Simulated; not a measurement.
# Ca2IO, PBE: a self-consistent calculation at fixed positions

Program: an electronic-structure code (development build), plane waves with its own PAW datasets. The cell is a known structure type with other elements put in, at an estimated volume. It was generated, and needn't be a real material.

## Input

Lengths are in Å, energies in eV and positions fractional. Keys for the starting density, mixing and convergence are left out.

```yaml
crystal:
  lattice:
    - [4.124829, 0.0, 0.0]
    - [-2.062414, 3.572207, 0.0]
    - [-2.062414, 1.190736, 7.078886]
  atoms:
    - { symbol: Ca, position: [0.2297, 0.7703, 0.6891] }
    - { symbol: Ca, position: [0.7703, 0.2297, 0.3109] }
    - { symbol: I, position: [0.0, 0.0, 0.0] }
    - { symbol: O, position: [0.5, 0.5, 0.5] }
kpoints:
  mp_grid: { grid: [5, 5, 3], shift: [0.0, 0.0, 0.0] }
magnetization:
  spin_polarized: false
scf:
  occupations: { method: fermi_dirac, width: 0.0872 }
  lower_state_search: "off"
hamiltonian:
  pseudopotentials: { kind: paw }
  xc: pbe
basis:
  ecutwfc: 420
```

## Result

- Free energy: -11718.0679 eV per cell, -2929.5170 eV per atom (its zero depends on the PAW datasets)
- Energy extrapolated to zero smearing: -11718.0403 eV per cell
- Valence electrons: 43
- k-points at the start of the run: 24
- Spin: not polarised

Electrons near each atom are the smooth valence density's integral over a sphere (radii in Å: Ca 1.40, I 1.40, O 0.95). The spheres may overlap, only waves up to 11 Å⁻¹ are summed, and the values aren't ionic charges.

| Atom | Electrons |
|---|---|
| Ca 1 | 8.38 |
| Ca 2 | 8.38 |
| I 3 | 15.18 |
| O 4 | 5.46 |

Long-wave Fourier components of the smooth valence density, as its integral over the cell times exp(-iG·r), in electrons:

| h k l | d, Å | Re | Im |
|---|---|---|---|
| 0 0 1 | 7.079 | 2.89 | 0.00 |
| 0 0 2 | 3.539 | 7.38 | 0.00 |
| 1 0 0 | 3.523 | 8.09 | 0.00 |
| 1 -1 -1 | 3.523 | 8.09 | 0.00 |
| 0 1 0 | 3.523 | 8.09 | 0.00 |
| 1 0 -1 | 3.386 | 4.18 | 0.00 |
| 1 -1 0 | 3.386 | 4.19 | 0.00 |
| 0 1 1 | 3.386 | 4.18 | 0.00 |
| 0 1 -1 | 2.964 | 24.2 | 0.00 |
| 1 0 1 | 2.964 | 24.2 | 0.00 |
| 1 -1 -2 | 2.964 | 24.2 | 0.00 |
| 0 1 2 | 2.734 | 11.2 | 0.00 |
| 1 0 -2 | 2.734 | 11.2 | 0.00 |
| 1 -1 1 | 2.734 | 11.2 | 0.00 |

This state isn't known to be the ground state.
